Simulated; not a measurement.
# Ca2Cu2I8, r2SCAN +U: a self-consistent calculation at fixed positions

Program: an electronic-structure code (development build), plane waves with its own PAW datasets. The cell is a known structure type with other elements put in, at an estimated volume. It was generated, and needn't be a real material.

## Input

Lengths are in Å, energies in eV and positions fractional. Keys for the starting density, mixing and convergence are left out.

```yaml
crystal:
  lattice:
    - [0.0, 7.396003, 0.0]
    - [7.396003, 0.0, 0.0]
    - [3.698001, 3.698001, -7.097522]
  atoms:
    - { symbol: Ca, position: [0.25, 0.25, 0.5] }
    - { symbol: Ca, position: [0.75, 0.75, 0.5] }
    - { symbol: Cu, position: [0.5, 0.0, 0.0] }
    - { symbol: Cu, position: [0.0, 0.5, 0.0] }
    - { symbol: I, position: [0.8038, 0.3038, 0.7438] }
    - { symbol: I, position: [0.3038, 0.4524, 0.7438] }
    - { symbol: I, position: [0.4524, 0.9524, 0.7438] }
    - { symbol: I, position: [0.9524, 0.8038, 0.7438] }
    - { symbol: I, position: [0.6962, 0.5476, 0.2562] }
    - { symbol: I, position: [0.1962, 0.6962, 0.2562] }
    - { symbol: I, position: [0.0476, 0.1962, 0.2562] }
    - { symbol: I, position: [0.5476, 0.0476, 0.2562] }
kpoints:
  mp_grid: { grid: [3, 3, 3], shift: [0.0, 0.0, 0.0] }
magnetization:
  spin_polarized: false
scf:
  occupations: { method: fermi_dirac, width: 0.0407 }
  lower_state_search: "off"
hamiltonian:
  pseudopotentials: { kind: paw }
  xc: r2scan
  hubbard:
    projectors: all-electron-ortho-atomic
    sites: [{ species: Cu, l: d, u_eff: 3.21 }]
basis:
  ecutwfc: 500
```

## Result

- Free energy: -77139.3117 eV per cell, -6428.2760 eV per atom (its zero depends on the PAW datasets)
- Energy extrapolated to zero smearing: -77139.3010 eV per cell
- Valence electrons: 194
- k-points at the start of the run: 6
- Spin: not polarised

Electrons near each atom are the smooth valence density's integral over a sphere (radii in Å: Ca 1.40, Cu 1.40, I 1.40). The spheres may overlap, only waves up to 11 Å⁻¹ are summed, and the values aren't ionic charges.

| Atom | Electrons |
|---|---|
| Ca 1 | 8.32 |
| Ca 2 | 8.32 |
| Cu 3 | 18.43 |
| Cu 4 | 18.43 |
| I 5 | 15.15 |
| I 6 | 15.15 |
| I 7 | 15.15 |
| I 8 | 15.15 |
| I 9 | 15.15 |
| I 10 | 15.15 |
| I 11 | 15.15 |
| I 12 | 15.15 |

Eigenvalues of the Hubbard occupation matrices (for one spin):

- Cu 3 3d: 0.90 0.99 1.00 1.00 1.00
- Cu 4 3d: 0.90 0.99 1.00 1.00 1.00

Long-wave Fourier components of the smooth valence density, as its integral over the cell times exp(-iG·r), in electrons:

| h k l | d, Å | Re | Im |
|---|---|---|---|
| 0 0 1 | 7.098 | 13.9 | 0.00 |
| 1 1 1 | 5.230 | -41.7 | 0.00 |
| 1 -1 0 | 5.230 | -41.7 | 0.00 |
| 1 1 0 | 4.210 | -45.6 | 0.00 |
| 1 -1 1 | 4.210 | -45.6 | 0.00 |
| 1 -1 -1 | 4.210 | -45.6 | 0.00 |
| 1 1 2 | 4.210 | -45.6 | 0.00 |
| 0 2 1 | 3.698 | -12.0 | 0.00 |
| 2 0 1 | 3.698 | -12.0 | 0.00 |
| 0 0 2 | 3.549 | -48.3 | 0.00 |
| 2 0 0 | 3.280 | 20.2 | 0.00 |
| 0 2 0 | 3.280 | 20.2 | 0.00 |
| 0 2 2 | 3.280 | 20.2 | 0.00 |
| 2 0 2 | 3.280 | 20.2 | 0.00 |

This state isn't known to be the ground state.
